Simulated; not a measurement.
# La2Co2PtC, r2SCAN: a self-consistent calculation at fixed positions

Program: an electronic-structure code (development build), plane waves with its own PAW datasets. The cell is a known structure type with other elements put in, then strained and with its atoms displaced. It was generated, and needn't be a real material.

## Input

Lengths are in Å, energies in eV and positions fractional. Keys for the starting density, mixing and convergence are left out.

```yaml
crystal:
  lattice:
    - [-2.037333, 3.126201, 4.463893]
    - [4.154645, 0.01398, 0.027405]
    - [2.057767, 3.077886, -4.421983]
  atoms:
    - { symbol: La, position: [0.200991, 0.693362, 0.806238] }
    - { symbol: La, position: [0.822341, 0.271987, 0.202051] }
    - { symbol: Co, position: [0.276519, 0.000296, 0.274897] }
    - { symbol: Co, position: [0.705664, 0.974393, 0.732421] }
    - { symbol: Pt, position: [0.503131, 0.512201, 0.491576] }
    - { symbol: C, position: [0.018452, 0.995951, 0.01535] }
kpoints:
  mp_grid: { grid: [4, 5, 4], shift: [0.0, 0.0, 0.0] }
magnetization:
  spin_polarized: false
scf:
  occupations: { method: gaussian, width: 0.0179 }
  lower_state_search: "off"
hamiltonian:
  pseudopotentials: { kind: paw }
  xc: r2scan
basis:
  ecutwfc: 500
```

## Result

- Free energy: -35582.6546 eV per cell, -5930.4424 eV per atom (its zero depends on the PAW datasets)
- Energy extrapolated to zero smearing: -35582.6541 eV per cell
- Valence electrons: 78
- k-points at the start of the run: 42
- Spin: not polarised

Electrons near each atom are the smooth valence density's integral over a sphere (radii in Å: La 1.40, Co 1.39, Pt 1.40, C 1.06). The spheres may overlap, only waves up to 11 Å⁻¹ are summed, and the values aren't ionic charges.

| Atom | Electrons |
|---|---|
| La 1 | 8.22 |
| La 2 | 8.24 |
| Co 3 | 17.60 |
| Co 4 | 17.10 |
| Pt 5 | 17.09 |
| C 6 | 4.22 |

Long-wave Fourier components of the smooth valence density, as its integral over the cell times exp(-iG·r), in electrons:

| h k l | d, Å | Re | Im |
|---|---|---|---|
| 1 0 0 | 5.125 | -12.9 | -0.86 |
| 0 0 1 | 5.059 | -10.9 | -1.15 |
| 1 0 -1 | 4.456 | 36.8 | 1.72 |
| 0 1 0 | 3.784 | 14.9 | 3.02 |
| 1 -1 -1 | 3.746 | 12.9 | 0.62 |
| 0 1 1 | 3.462 | -0.61 | -1.64 |
| 1 -1 0 | 3.441 | 1.52 | 2.19 |
| 1 0 1 | 3.102 | -2.16 | -1.83 |
| 1 1 0 | 2.759 | 10.5 | -1.95 |
| 0 1 -1 | 2.728 | 16.3 | -0.40 |
| 2 -1 -1 | 2.719 | 10.8 | -1.79 |
| 1 -1 -2 | 2.710 | 13.6 | -1.02 |
| 2 0 -1 | 2.694 | -20.4 | 0.31 |
| 1 0 -2 | 2.665 | -13.9 | 1.36 |

This state isn't known to be the ground state.
